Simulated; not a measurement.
# Cs2NaAlF6, a composed functional: a self-consistent calculation at fixed positions

Program: an electronic-structure code (development build), plane waves with its own PAW datasets. The cell is a known structure type with other elements put in, at an estimated volume. It was generated, and needn't be a real material.

## Input

Lengths are in Å, energies in eV and positions fractional. Keys for the starting density, mixing and convergence are left out.

```yaml
crystal:
  lattice:
    - [0.0, 4.139798, 4.139798]
    - [4.139798, 0.0, 4.139798]
    - [4.139798, 4.139798, 0.0]
  atoms:
    - { symbol: Cs, position: [0.25, 0.25, 0.25] }
    - { symbol: Cs, position: [0.75, 0.75, 0.75] }
    - { symbol: Na, position: [0.5, 0.5, 0.5] }
    - { symbol: Al, position: [0.0, 0.0, 0.0] }
    - { symbol: F, position: [0.7775, 0.2225, 0.2225] }
    - { symbol: F, position: [0.2225, 0.7775, 0.2225] }
    - { symbol: F, position: [0.2225, 0.7775, 0.7775] }
    - { symbol: F, position: [0.7775, 0.2225, 0.7775] }
    - { symbol: F, position: [0.2225, 0.2225, 0.7775] }
    - { symbol: F, position: [0.7775, 0.7775, 0.2225] }
kpoints:
  mp_grid: { grid: [2, 2, 2], shift: [0, 0, 0] }
magnetization:
  spin_polarized: false
scf:
  occupations: { method: fermi_dirac }
hamiltonian:
  pseudopotentials: { kind: paw }
  xc: { preset: r2scan0, exx: 0.315 }
basis:
  ecutwfc: 500
```

## Result

The hybrid ran on the mesh above. Its free energy and density were then corrected to a 4×4×4 mesh, by adding the change that an r2SCAN run showed between the two meshes.

- Free energy: -18273.0641 eV per cell, -1827.3064 eV per atom (its zero depends on the PAW datasets)
- Valence electrons: 72
- k-points at the start of the run: 3
- Spin: not polarised

Electrons near each atom are the smooth valence density's integral over a sphere (radii in Å: Cs 1.40, Na 1.40, Al 1.40, F 0.96). The spheres may overlap, only waves up to 11 Å⁻¹ are summed, and the values aren't ionic charges.

| Atom | Electrons |
|---|---|
| Cs 1 | 6.76 |
| Cs 2 | 6.76 |
| Na 3 | 8.40 |
| Al 4 | 4.17 |
| F 5 | 6.82 |
| F 6 | 6.82 |
| F 7 | 6.82 |
| F 8 | 6.82 |
| F 9 | 6.82 |
| F 10 | 6.82 |

Long-wave Fourier components of the smooth valence density, as its integral over the cell times exp(-iG·r), in electrons:

| h k l | d, Å | Re | Im |
|---|---|---|---|
| 0 0 1 | 4.780 | 0.31 | 0.00 |
| 0 1 0 | 4.780 | 0.31 | 0.00 |
| 1 0 0 | 4.780 | 0.31 | 0.00 |
| 1 1 1 | 4.780 | 0.31 | 0.00 |
| 0 1 1 | 4.140 | 11.9 | 0.00 |
| 1 0 1 | 4.140 | 11.9 | 0.00 |
| 1 1 0 | 4.140 | 11.9 | 0.00 |
| 0 1 -1 | 2.927 | 2.93 | 0.00 |
| 1 0 -1 | 2.927 | 2.93 | 0.00 |
| 1 1 2 | 2.927 | 2.93 | 0.00 |
| 1 2 1 | 2.927 | 2.93 | 0.00 |
| 1 -1 0 | 2.927 | 2.93 | 0.00 |
| 2 1 1 | 2.927 | 2.93 | 0.00 |
| 0 1 2 | 2.496 | -7.55 | 0.00 |

This state isn't known to be the ground state.
